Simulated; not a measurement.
# Na4F8Cr2, PBE: a self-consistent calculation at fixed positions

Program: an electronic-structure code (development build), plane waves with its own PAW datasets. The cell is a known structure type with other elements put in, then strained and with its atoms displaced. It was generated, and needn't be a real material.

## Input

Lengths are in Å, energies in eV and positions fractional. Keys for the starting density, mixing and convergence are left out.

```yaml
crystal:
  lattice:
    - [3.075693, 4.895932, -0.00379]
    - [3.143604, -4.938964, 0.139456]
    - [-0.165358, 0.110636, -7.206094]
  atoms:
    - { symbol: Na, position: [0.183802, 0.818099, 0.748287] }
    - { symbol: Na, position: [0.814714, 0.195595, 0.26331] }
    - { symbol: F, position: [0.747777, 0.81646, 0.748876] }
    - { symbol: F, position: [0.262904, 0.183615, 0.25974] }
    - { symbol: F, position: [0.817873, 0.723766, 0.247476] }
    - { symbol: F, position: [0.188016, 0.28633, 0.743074] }
    - { symbol: F, position: [0.251811, 0.75487, 0.4406] }
    - { symbol: F, position: [0.753874, 0.254879, 0.934457] }
    - { symbol: F, position: [0.747936, 0.241385, 0.565625] }
    - { symbol: F, position: [0.255846, 0.756143, 0.068719] }
    - { symbol: Na, position: [0.493614, 0.483587, 0.985773] }
    - { symbol: Na, position: [0.506538, 0.505251, 0.49482] }
    - { symbol: Cr, position: [0.856205, 0.145261, 0.748843] }
    - { symbol: Cr, position: [0.152678, 0.857015, 0.252723] }
kpoints:
  mp_grid: { grid: [4, 4, 3], shift: [0.0, 0.5, 0.5] }
magnetization:
  spin_polarized: false
scf:
  occupations: { method: fermi_dirac }
  lower_state_search: "off"
hamiltonian:
  pseudopotentials: { kind: paw }
  xc: pbe
basis:
  ecutwfc: 420
```

## Result

- Free energy: -19170.3660 eV per cell, -1369.3119 eV per atom (its zero depends on the PAW datasets)
- Energy extrapolated to zero smearing: -19170.1755 eV per cell
- Valence electrons: 120
- k-points at the start of the run: 24
- Spin: not polarised

Electrons near each atom are the smooth valence density's integral over a sphere (radii in Å: Na 1.40, F 0.96, Cr 1.40). The spheres may overlap, only waves up to 11 Å⁻¹ are summed, and the values aren't ionic charges.

| Atom | Electrons |
|---|---|
| Na 1 | 8.24 |
| Na 2 | 8.25 |
| F 3 | 6.77 |
| F 4 | 6.77 |
| F 5 | 6.76 |
| F 6 | 6.78 |
| F 7 | 6.80 |
| F 8 | 6.81 |
| F 9 | 6.81 |
| F 10 | 6.83 |
| Na 11 | 8.22 |
| Na 12 | 8.23 |
| Cr 13 | 16.14 |
| Cr 14 | 16.21 |

Long-wave Fourier components of the smooth valence density, as its integral over the cell times exp(-iG·r), in electrons:

| h k l | d, Å | Re | Im |
|---|---|---|---|
| 0 0 1 | 7.199 | -1.93 | 0.62 |
| 0 1 0 | 5.283 | 8.28 | -0.82 |
| 1 0 0 | 5.223 | 9.05 | -0.41 |
| 1 -1 0 | 4.915 | -5.11 | -1.09 |
| 0 1 -1 | 4.373 | -15.6 | 0.36 |
| 1 0 -1 | 4.271 | 14.7 | -0.67 |
| 1 0 1 | 4.184 | -15.3 | 0.34 |
| 0 1 1 | 4.154 | 13.5 | -0.50 |
| 1 -1 1 | 4.116 | -23.1 | 0.45 |
| 1 -1 -1 | 4.005 | 23.3 | -2.19 |
| 0 0 2 | 3.599 | -28.0 | 2.41 |
| 1 1 0 | 3.107 | 46.8 | -0.39 |
| 0 1 -2 | 3.052 | -33.7 | 0.99 |
| 1 0 -2 | 2.994 | -32.9 | 1.43 |

This state isn't known to be the ground state.
